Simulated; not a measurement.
# Ti2F6, r2SCAN: a self-consistent calculation at fixed positions

Program: an electronic-structure code (development build), plane waves with its own PAW datasets. The cell is a known structure type with other elements put in, at an estimated volume. It was generated, and needn't be a real material.

## Input

Lengths are in Å, energies in eV and positions fractional. Keys for the starting density, mixing and convergence are left out.

```yaml
crystal:
  lattice:
    - [3.86671366, 0.0, 0.0]
    - [0.0, 3.86671366, 0.0]
    - [0.0, 0.0, 7.73342733]
  symmetry: { detect: false, time_reversal: true }
  atoms:
    - { symbol: Ti, position: [0.0, 0.0, 0.0], spin: 1.0 }
    - { symbol: Ti, position: [0.0, 0.0, 0.5], spin: 1.0 }
    - { symbol: F, position: [0.5, 0.0, 0.0] }
    - { symbol: F, position: [0.5, 0.0, 0.5] }
    - { symbol: F, position: [0.0, 0.5, 0.0] }
    - { symbol: F, position: [0.0, 0.5, 0.5] }
    - { symbol: F, position: [0.0, 0.0, 0.25] }
    - { symbol: F, position: [0.0, 0.0, 0.75] }
kpoints:
  mp_grid: { grid: [5, 5, 3], shift: [0.0, 0.0, 0.5] }
magnetization:
  spin_polarized: true
scf:
  occupations: { method: fermi_dirac }
hamiltonian:
  pseudopotentials: { kind: paw }
  xc: r2scan
basis:
  ecutwfc: 500
```

## Result

- Free energy: -9879.0098 eV per cell, -1234.8762 eV per atom (its zero depends on the PAW datasets)
- Energy extrapolated to zero smearing: -9878.9495 eV per cell
- Valence electrons: 66
- k-points at the start of the run: 38
- Spin: collinear
- Total spin moment of the cell: about 2.0 μB

Electrons near each atom are the smooth valence density's integral over a sphere (radii in Å: Ti 1.40, F 0.96). The spheres may overlap, only waves up to 11 Å⁻¹ are summed, and the values aren't ionic charges. The spin moments are the program's own, from other spheres that don't overlap.

| Atom | Electrons | Spin moment, μB |
|---|---|---|
| Ti 1 | 11.81 | 0.72 |
| Ti 2 | 11.81 | 0.72 |
| F 3 | 6.80 | -0.01 |
| F 4 | 6.80 | -0.01 |
| F 5 | 6.80 | -0.01 |
| F 6 | 6.80 | -0.01 |
| F 7 | 6.80 | 0.00 |
| F 8 | 6.80 | 0.00 |

Long-wave Fourier components of the smooth valence density, as its integral over the cell times exp(-iG·r), in electrons:

| h k l | d, Å | Re | Im |
|---|---|---|---|
| 0 0 2 | 3.867 | 29.0 | 0.00 |
| 0 1 0 | 3.867 | 29.0 | 0.00 |
| 1 0 0 | 3.867 | 29.0 | 0.00 |
| 0 1 2 | 2.734 | 2.90 | 0.00 |
| 0 1 -2 | 2.734 | 2.90 | 0.00 |
| 1 0 2 | 2.734 | 2.90 | 0.00 |
| 1 0 -2 | 2.734 | 2.90 | 0.00 |
| 1 1 0 | 2.734 | 2.91 | 0.00 |
| 1 -1 0 | 2.734 | 2.91 | 0.00 |
| 1 1 1 | 2.578 | 0.05 | 0.00 |
| 1 1 -1 | 2.578 | 0.05 | 0.00 |
| 1 -1 1 | 2.578 | -0.05 | 0.00 |
| 1 -1 -1 | 2.578 | -0.05 | 0.00 |
| 1 1 2 | 2.232 | -15.8 | 0.00 |

This state isn't known to be the ground state.
